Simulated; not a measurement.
# F6NaVPb2, r2SCAN: a self-consistent calculation at fixed positions

Program: an electronic-structure code (development build), plane waves with its own PAW datasets. The cell is a known structure type with other elements put in, at an estimated volume. It was generated, and needn't be a real material.

## Input

Lengths are in Å, energies in eV and positions fractional. Keys for the starting density, mixing and convergence are left out.

```yaml
crystal:
  lattice:
    - [0.0, 4.200607, 4.200607]
    - [4.200607, 0.0, 4.200607]
    - [4.200607, 4.200607, 0.0]
  atoms:
    - { symbol: F, position: [0.785, 0.215, 0.215] }
    - { symbol: F, position: [0.215, 0.785, 0.215] }
    - { symbol: F, position: [0.215, 0.785, 0.785] }
    - { symbol: F, position: [0.785, 0.215, 0.785] }
    - { symbol: F, position: [0.215, 0.215, 0.785] }
    - { symbol: F, position: [0.785, 0.785, 0.215] }
    - { symbol: Na, position: [0.5, 0.5, 0.5] }
    - { symbol: V, position: [0.0, 0.0, 0.0] }
    - { symbol: Pb, position: [0.25, 0.25, 0.25] }
    - { symbol: Pb, position: [0.75, 0.75, 0.75] }
kpoints:
  mp_grid: { grid: [4, 4, 4], shift: [0.0, 0.0, 0.0] }
magnetization:
  spin_polarized: false
scf:
  occupations: { method: fermi_dirac, width: 0.0233 }
  lower_state_search: "off"
hamiltonian:
  pseudopotentials: { kind: paw }
  xc: r2scan
basis:
  ecutwfc: 500
```

## Result

- Free energy: -33110.1341 eV per cell, -3311.0134 eV per atom (its zero depends on the PAW datasets)
- Energy extrapolated to zero smearing: -33110.1259 eV per cell
- Valence electrons: 92
- k-points at the start of the run: 8
- Spin: not polarised

Electrons near each atom are the smooth valence density's integral over a sphere (radii in Å: F 0.96, Na 1.40, V 1.40, Pb 1.40). The spheres may overlap, only waves up to 11 Å⁻¹ are summed, and the values aren't ionic charges.

| Atom | Electrons |
|---|---|
| F 1 | 6.78 |
| F 2 | 6.78 |
| F 3 | 6.78 |
| F 4 | 6.78 |
| F 5 | 6.78 |
| F 6 | 6.78 |
| Na 7 | 8.30 |
| V 8 | 14.65 |
| Pb 9 | 11.80 |
| Pb 10 | 11.80 |

Long-wave Fourier components of the smooth valence density, as its integral over the cell times exp(-iG·r), in electrons:

| h k l | d, Å | Re | Im |
|---|---|---|---|
| 0 0 1 | 4.850 | 11.2 | 0.00 |
| 0 1 0 | 4.850 | 11.2 | 0.00 |
| 1 0 0 | 4.850 | 11.2 | 0.00 |
| 1 1 1 | 4.850 | 11.2 | 0.00 |
| 0 1 1 | 4.201 | 11.5 | 0.00 |
| 1 0 1 | 4.201 | 11.5 | 0.00 |
| 1 1 0 | 4.201 | 11.5 | 0.00 |
| 0 1 -1 | 2.970 | 20.7 | 0.00 |
| 1 0 -1 | 2.970 | 20.7 | 0.00 |
| 1 1 2 | 2.970 | 20.7 | 0.00 |
| 1 2 1 | 2.970 | 20.7 | 0.00 |
| 1 -1 0 | 2.970 | 20.7 | 0.00 |
| 2 1 1 | 2.970 | 20.7 | 0.00 |
| 0 1 2 | 2.533 | -0.67 | 0.00 |

This state isn't known to be the ground state.
